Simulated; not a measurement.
# Pt4V2, a composed functional: a self-consistent calculation at fixed positions

Program: an electronic-structure code (development build), plane waves with its own PAW datasets. The cell is a known structure type with other elements put in, at an estimated volume. It was generated, and needn't be a real material.

## Input

Lengths are in Å, energies in eV and positions fractional. Keys for the starting density, mixing and convergence are left out.

```yaml
crystal:
  lattice:
    - [-5.226038, 0.0, 0.0]
    - [0.0, 0.0, 3.84487]
    - [0.0, 4.51679, 1.922435]
  atoms:
    - { symbol: Pt, position: [0.75, 0.62, 0.76] }
    - { symbol: Pt, position: [0.25, 0.38, 0.24] }
    - { symbol: Pt, position: [0.0, 0.0, 0.0] }
    - { symbol: Pt, position: [0.5, 0.0, 0.0] }
    - { symbol: V, position: [0.75, 0.33, 0.34] }
    - { symbol: V, position: [0.25, 0.67, 0.66] }
kpoints:
  mp_grid: { grid: [4, 5, 4], shift: [0.0, 0.5, 0.5] }
magnetization:
  spin_polarized: false
scf:
  occupations: { method: fermi_dirac, width: 0.0378 }
  lower_state_search: "off"
hamiltonian:
  pseudopotentials: { kind: paw }
  xc: { exchange: r2scan, correlation: pbe }
basis:
  ecutwfc: 500
```

## Result

- Free energy: -55973.8256 eV per cell, -9328.9709 eV per atom (its zero depends on the PAW datasets)
- Energy extrapolated to zero smearing: -55973.8149 eV per cell
- Valence electrons: 98
- k-points at the start of the run: 30
- Spin: not polarised

Electrons near each atom are the smooth valence density's integral over a sphere (radii in Å: Pt 1.40, V 1.40). The spheres may overlap, only waves up to 11 Å⁻¹ are summed, and the values aren't ionic charges.

| Atom | Electrons |
|---|---|
| Pt 1 | 17.41 |
| Pt 2 | 17.41 |
| Pt 3 | 17.41 |
| Pt 4 | 17.41 |
| V 5 | 12.10 |
| V 6 | 12.10 |

Long-wave Fourier components of the smooth valence density, as the integral over the cell of the density times exp(-iG·r), in electrons:

| h k l | d, Å | Re | Im |
|---|---|---|---|
| 0 0 1 | 4.517 | 19.1 | 0.00 |
| 0 1 0 | 3.538 | -2.16 | 0.00 |
| 0 1 1 | 3.538 | -2.16 | 0.00 |
| 1 0 1 | 3.417 | -8.92 | 0.00 |
| 1 0 -1 | 3.417 | 8.92 | 0.00 |
| 1 1 0 | 2.930 | -0.36 | 0.00 |
| 1 1 1 | 2.930 | 0.36 | 0.00 |
| 1 -1 0 | 2.930 | 0.36 | 0.00 |
| 1 -1 -1 | 2.930 | -0.36 | 0.00 |
| 2 0 0 | 2.613 | -14.7 | 0.00 |
| 0 1 -1 | 2.371 | 40.6 | 0.00 |
| 0 1 2 | 2.371 | 40.6 | 0.00 |
| 2 0 1 | 2.262 | 21.5 | 0.00 |
| 2 0 -1 | 2.262 | 21.5 | 0.00 |

This state isn't known to be the ground state.
